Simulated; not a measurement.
# TmO4Sb2Cl, r2SCAN +U: a self-consistent calculation at fixed positions

Program: an electronic-structure code (development build), plane waves with its own PAW datasets. The cell is a known structure type with other elements put in, then strained and with its atoms displaced. It was generated, and needn't be a real material.

## Input

Lengths are in Å, energies in eV and positions fractional. Keys for the starting density, mixing and convergence are left out.

```yaml
crystal:
  lattice:
    - [3.636221, 0.107008, -0.126516]
    - [0.107008, 3.922581, 0.052325]
    - [-0.292369, 0.120919, 8.755904]
  atoms:
    - { symbol: Tm, position: [0.011616, 0.030107, 0.021899] }
    - { symbol: O, position: [0.487712, 0.05851, 0.833674] }
    - { symbol: O, position: [0.998138, 0.492933, 0.86092] }
    - { symbol: O, position: [0.486479, 0.987943, 0.145591] }
    - { symbol: O, position: [0.99638, 0.502765, 0.143322] }
    - { symbol: Sb, position: [0.525306, 0.529898, 0.719621] }
    - { symbol: Sb, position: [0.501789, 0.498726, 0.284228] }
    - { symbol: Cl, position: [0.976594, 0.993562, 0.503183] }
kpoints:
  mp_grid: { grid: [5, 5, 2], shift: [0.5, 0.0, 0.0] }
magnetization:
  spin_polarized: true
scf:
  occupations: { method: fermi_dirac, width: 0.012 }
hamiltonian:
  pseudopotentials: { kind: paw }
  xc: r2scan
  hubbard:
    projectors: all-electron-ortho-atomic
    sites: [{ species: Tm, l: f, u_eff: 3.82 }]
total_charge: -1
basis:
  ecutwfc: 500
```

## Result

- Free energy: -29271.7507 eV per cell, -3658.9688 eV per atom (its zero depends on the PAW datasets)
- Energy extrapolated to zero smearing: -29271.7501 eV per cell
- Valence electrons: 85
- k-points at the start of the run: 26
- Spin: collinear
- Total spin moment of the cell: about 1.9 μB

Electrons near each atom are the smooth valence density's integral over a sphere (radii in Å: Tm 1.40, O 0.95, Sb 1.40, Cl 1.28). The spheres may overlap, only waves up to 11 Å⁻¹ are summed, and the values aren't ionic charges. The spin moments are the program's own, from other spheres that don't overlap.

| Atom | Electrons | Spin moment, μB |
|---|---|---|
| Tm 1 | 21.21 | 1.90 |
| O 2 | 5.73 | 0.01 |
| O 3 | 5.76 | 0.00 |
| O 4 | 5.84 | 0.00 |
| O 5 | 5.80 | 0.00 |
| Sb 6 | 13.12 | 0.00 |
| Sb 7 | 13.04 | 0.00 |
| Cl 8 | 6.27 | 0.00 |

Eigenvalues of the Hubbard occupation matrices (spin up; spin down):

- Tm 1 4f: 1.00 1.00 1.00 1.00 1.00 1.00 1.00; 0.03 0.06 1.00 1.00 1.00 1.00 1.00

Long-wave Fourier components of the smooth valence density, as its integral over the cell times exp(-iG·r), in electrons:

| h k l | d, Å | Re | Im |
|---|---|---|---|
| 0 0 1 | 8.738 | 23.2 | -2.40 |
| 0 0 2 | 4.369 | -3.53 | -5.19 |
| 0 1 0 | 3.916 | 1.02 | -2.88 |
| 1 0 0 | 3.626 | 1.59 | 0.45 |
| 0 1 1 | 3.615 | 15.3 | -6.40 |
| 0 1 -1 | 3.534 | 15.8 | -2.60 |
| 1 0 -1 | 3.434 | 18.8 | 0.09 |
| 1 0 1 | 3.269 | 15.5 | -4.86 |
| 0 1 2 | 2.961 | 34.4 | -8.79 |
| 0 0 3 | 2.913 | 4.10 | -7.74 |
| 1 0 -2 | 2.890 | 34.9 | 2.50 |
| 0 1 -2 | 2.873 | 29.9 | 2.03 |
| 1 1 0 | 2.741 | 16.4 | -5.79 |
| 1 0 2 | 2.700 | 33.2 | -5.55 |

This state isn't known to be the ground state. An open f shell has many self-consistent states, and a run often ends in a higher one.
